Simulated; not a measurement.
# OH, r2SCAN: a self-consistent calculation at fixed positions

Program: an electronic-structure code (development build), plane waves with its own PAW datasets. The system is an isolated atom, molecule or cluster in a periodic box.

## Input

Lengths are in Å, energies in eV and positions fractional. Keys for the starting density, mixing and convergence are left out.

```yaml
crystal:
  lattice:
    - [9.753092, 0.0, 0.0]
    - [0.0, 8.738246, 0.0]
    - [0.0, 0.0, 10.131956]
  atoms:
    - { symbol: O, position: [0.516003542, 0.499033236, 0.458841343], spin: 1.0 }
    - { symbol: H, position: [0.483996458, 0.500966764, 0.541158657] }
kpoints:
  mp_grid: { grid: [1, 1, 1], shift: [0.0, 0.0, 0.0] }
magnetization:
  spin_polarized: true
scf:
  occupations: { method: gaussian, width: 0.1872 }
hamiltonian:
  pseudopotentials: { kind: paw }
  xc: r2scan
basis:
  ecutwfc: 500
```

## Result

- Free energy: -581.2758 eV per cell, -290.6379 eV per atom (its zero depends on the PAW datasets)
- Energy extrapolated to zero smearing: -581.2758 eV per cell
- Valence electrons: 7
- k-points at the start of the run: 1
- Spin: collinear
- Total spin moment of the cell: about 1.0 μB

Electrons near each atom are the smooth valence density's integral over a sphere (radii in Å: O 0.95, H 0.66). The spheres may overlap, only waves up to 11 Å⁻¹ are summed, and the values aren't ionic charges. The spin moments are the program's own, from other spheres that don't overlap.

| Atom | Electrons | Spin moment, μB |
|---|---|---|
| O 1 | 5.59 | 0.27 |
| H 2 | 1.28 | 0.00 |

Long-wave Fourier components of the smooth valence density, as its integral over the cell times exp(-iG·r), in electrons:

| h k l | d, Å | Re | Im |
|---|---|---|---|
| 0 0 1 | 10.132 | -6.54 | -1.42 |
| 1 0 0 | 9.753 | -6.70 | 0.55 |
| 0 1 0 | 8.738 | -6.71 | -0.03 |
| 1 0 1 | 7.027 | 6.42 | 0.84 |
| 1 0 -1 | 7.027 | 6.11 | -1.88 |
| 0 1 1 | 6.617 | 6.28 | 1.39 |
| 0 1 -1 | 6.617 | 6.27 | -1.32 |
| 1 1 0 | 6.508 | 6.47 | -0.50 |
| 1 -1 0 | 6.508 | 6.38 | -0.56 |
| 1 1 1 | 5.476 | -6.20 | -0.84 |
| 1 1 -1 | 5.476 | -5.90 | 1.77 |
| 1 -1 1 | 5.476 | -6.11 | -0.76 |
| 1 -1 -1 | 5.476 | -5.83 | 1.82 |
| 0 0 2 | 5.066 | 5.33 | 2.47 |

This state isn't known to be the ground state.
